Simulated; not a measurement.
# Ba3AsS3, BLYP: a self-consistent calculation at fixed positions

Program: an electronic-structure code (development build), plane waves with its own PAW datasets. The cell is a known structure type with other elements put in, at an estimated volume. It was generated, and needn't be a real material.

## Input

Lengths are in Å, energies in eV and positions fractional. Keys for the starting density, mixing and convergence are left out.

```yaml
crystal:
  lattice:
    - [6.37418, 0.0, 0.0]
    - [-1.743054, 6.131222, 0.0]
    - [-1.743054, -2.30766, 5.680372]
  atoms:
    - { symbol: Ba, position: [0.9957, 0.9957, 0.6088] }
    - { symbol: Ba, position: [0.6088, 0.9957, 0.9957] }
    - { symbol: Ba, position: [0.9957, 0.6088, 0.9957] }
    - { symbol: As, position: [0.4458, 0.4458, 0.4458] }
    - { symbol: S, position: [0.431, 0.431, 0.067] }
    - { symbol: S, position: [0.067, 0.431, 0.431] }
    - { symbol: S, position: [0.431, 0.067, 0.431] }
kpoints:
  mp_grid: { grid: [3, 3, 3], shift: [0.5, 0.5, 0.5] }
magnetization:
  spin_polarized: false
scf:
  occupations: { method: fermi_dirac }
  lower_state_search: "off"
hamiltonian:
  pseudopotentials: { kind: paw }
  xc: blyp
basis:
  ecutwfc: 420
```

## Result

- Free energy: -25498.3675 eV per cell, -3642.6239 eV per atom (its zero depends on the PAW datasets)
- Energy extrapolated to zero smearing: -25498.2839 eV per cell
- Valence electrons: 63
- k-points at the start of the run: 6
- Spin: not polarised

Electrons near each atom are the smooth valence density's integral over a sphere (radii in Å: Ba 1.40, As 1.40, S 1.32). The spheres may overlap, only waves up to 11 Å⁻¹ are summed, and the values aren't ionic charges.

| Atom | Electrons |
|---|---|
| Ba 1 | 7.38 |
| Ba 2 | 7.38 |
| Ba 3 | 7.38 |
| As 4 | 14.01 |
| S 5 | 5.30 |
| S 6 | 5.30 |
| S 7 | 5.30 |

Long-wave Fourier components of the smooth valence density, as its integral over the cell times exp(-iG·r), in electrons:

| h k l | d, Å | Re | Im |
|---|---|---|---|
| 0 1 0 | 5.680 | -8.16 | -5.70 |
| 0 0 1 | 5.680 | -8.16 | -5.70 |
| 1 0 0 | 5.680 | -8.16 | -5.70 |
| 0 1 -1 | 5.086 | 8.00 | 0.00 |
| 1 -1 0 | 5.086 | 8.00 | 0.00 |
| 1 0 -1 | 5.086 | 8.00 | 0.00 |
| 1 1 -1 | 3.789 | -14.0 | -0.26 |
| 1 -1 1 | 3.789 | -14.0 | -0.26 |
| 1 -1 -1 | 3.789 | -14.0 | 0.26 |
| 0 1 1 | 3.424 | 1.50 | 14.4 |
| 1 1 0 | 3.424 | 1.50 | 14.4 |
| 1 0 1 | 3.424 | 1.50 | 14.4 |
| 0 2 -1 | 3.039 | -10.5 | -4.85 |
| 1 -2 0 | 3.039 | -10.5 | 4.85 |

This state isn't known to be the ground state.
